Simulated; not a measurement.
# Sm2Pd2, PBE: a self-consistent calculation at fixed positions

Program: an electronic-structure code (development build), plane waves with its own PAW datasets. The cell is a known structure type with other elements put in, then strained and with its atoms displaced. It was generated, and needn't be a real material.

## Input

Lengths are in Å, energies in eV and positions fractional. Keys for the starting density, mixing and convergence are left out.

```yaml
crystal:
  lattice:
    - [4.490029, 0.023892, 0.00271]
    - [0.023892, 4.455945, -0.047462]
    - [0.002609, -0.045702, 4.259575]
  atoms:
    - { symbol: Sm, position: [0.565618, 0.512532, 0.03009] }
    - { symbol: Pd, position: [0.019499, 0.506295, 0.568125] }
    - { symbol: Pd, position: [0.513411, 0.959186, 0.547657] }
    - { symbol: Sm, position: [0.99978, 0.013335, 0.886635] }
kpoints:
  mp_grid: { grid: [4, 4, 4], shift: [0.0, 0.5, 0.0] }
magnetization:
  spin_polarized: false
scf:
  occupations: { method: fermi_dirac }
  lower_state_search: "off"
hamiltonian:
  pseudopotentials: { kind: paw }
  xc: pbe
basis:
  ecutwfc: 420
```

## Result

- Free energy: -30427.5083 eV per cell, -7606.8771 eV per atom (its zero depends on the PAW datasets)
- Energy extrapolated to zero smearing: -30426.8318 eV per cell
- Valence electrons: 68
- k-points at the start of the run: 32
- Spin: not polarised

Electrons near each atom are the smooth valence density's integral over a sphere (radii in Å: Sm 1.40, Pd 1.40). The spheres may overlap, only waves up to 11 Å⁻¹ are summed, and the values aren't ionic charges.

| Atom | Electrons |
|---|---|
| Sm 1 | 13.87 |
| Pd 2 | 17.43 |
| Pd 3 | 17.39 |
| Sm 4 | 14.09 |

Long-wave Fourier components of the smooth valence density, as its integral over the cell times exp(-iG·r), in electrons:

| h k l | d, Å | Re | Im |
|---|---|---|---|
| 1 0 0 | 4.490 | 0.94 | 4.23 |
| 0 1 0 | 4.455 | -0.46 | 4.24 |
| 0 0 1 | 4.259 | -7.04 | 15.6 |
| 1 1 0 | 3.179 | -6.86 | -5.20 |
| 1 -1 0 | 3.146 | -5.87 | 2.85 |
| 0 1 -1 | 3.112 | -1.71 | -9.16 |
| 1 0 1 | 3.092 | 0.31 | 12.7 |
| 1 0 -1 | 3.088 | -1.59 | -4.84 |
| 0 1 1 | 3.046 | -2.62 | 2.68 |
| 1 1 -1 | 2.565 | 30.8 | -0.10 |
| 1 -1 1 | 2.550 | 28.1 | -9.37 |
| 1 1 1 | 2.530 | 29.5 | -7.14 |
| 1 -1 -1 | 2.511 | 31.9 | -2.21 |
| 2 0 0 | 2.245 | 27.2 | -8.04 |

This state isn't known to be the ground state.
